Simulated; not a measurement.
# Rh3LaB2, a composed functional: a self-consistent calculation at fixed positions

Program: an electronic-structure code (development build), plane waves with its own PAW datasets. The cell is strained, with displaced atoms. It was generated, and needn't be a real material.

## Input

Lengths are in Å, energies in eV and positions fractional. Keys for the starting density, mixing and convergence are left out.

```yaml
crystal:
  lattice:
    - [5.61987, 0.005346, 0.001335]
    - [-2.805305, 4.862282, -0.002893]
    - [0.000765, -0.001472, 3.22015]
  atoms:
    - { symbol: Rh, position: [0.520842, 0.067618, 0.518975] }
    - { symbol: Rh, position: [0.479152, 0.487895, 0.603033] }
    - { symbol: Rh, position: [0.075525, 0.586327, 0.495591] }
    - { symbol: La, position: [0.03529, 0.985975, 0.929664] }
    - { symbol: B, position: [0.322721, 0.666616, 0.986604] }
    - { symbol: B, position: [0.660261, 0.353565, 0.027923] }
kpoints:
  mp_grid: { grid: [4, 4, 6], shift: [0.5, 0.5, 0.0] }
magnetization:
  spin_polarized: false
scf:
  occupations: { method: fermi_dirac, width: 0.0348 }
  lower_state_search: "off"
hamiltonian:
  pseudopotentials: { kind: paw }
  xc: { exchange: { rpw86: 0.47, slater: 0.53 }, correlation: pbe }
basis:
  ecutwfc: 420
```

## Result

- Free energy: -25448.7941 eV per cell, -4241.4657 eV per atom (its zero depends on the PAW datasets)
- Energy extrapolated to zero smearing: -25448.7861 eV per cell
- Valence electrons: 68
- k-points at the start of the run: 48
- Spin: not polarised

Electrons near each atom are the smooth valence density's integral over a sphere (radii in Å: Rh 1.40, La 1.40, B 1.15). The spheres may overlap, only waves up to 11 Å⁻¹ are summed, and the values aren't ionic charges.

| Atom | Electrons |
|---|---|
| Rh 1 | 16.56 |
| Rh 2 | 16.65 |
| Rh 3 | 16.68 |
| La 4 | 8.40 |
| B 5 | 3.09 |
| B 6 | 2.90 |

Long-wave Fourier components of the smooth valence density, as its integral over the cell times exp(-iG·r), in electrons:

| h k l | d, Å | Re | Im |
|---|---|---|---|
| 1 0 0 | 4.870 | -10.6 | -8.22 |
| 0 1 0 | 4.865 | -8.54 | 1.18 |
| 1 -1 0 | 4.862 | -8.64 | -6.75 |
| 0 0 1 | 3.220 | -24.4 | 9.73 |
| 1 1 0 | 2.811 | 1.83 | 15.6 |
| 2 -1 0 | 2.810 | -4.01 | 2.43 |
| 1 -2 0 | 2.807 | -3.96 | -1.72 |
| 0 1 -1 | 2.686 | 8.18 | 3.01 |
| 1 0 -1 | 2.686 | 9.24 | 9.24 |
| 1 0 1 | 2.686 | 11.4 | -2.30 |
| 1 -1 1 | 2.686 | 13.1 | 8.43 |
| 0 1 1 | 2.684 | 9.59 | -3.23 |
| 1 -1 -1 | 2.684 | 12.8 | -4.31 |
| 2 0 0 | 2.435 | 23.1 | -8.40 |

This state isn't known to be the ground state.
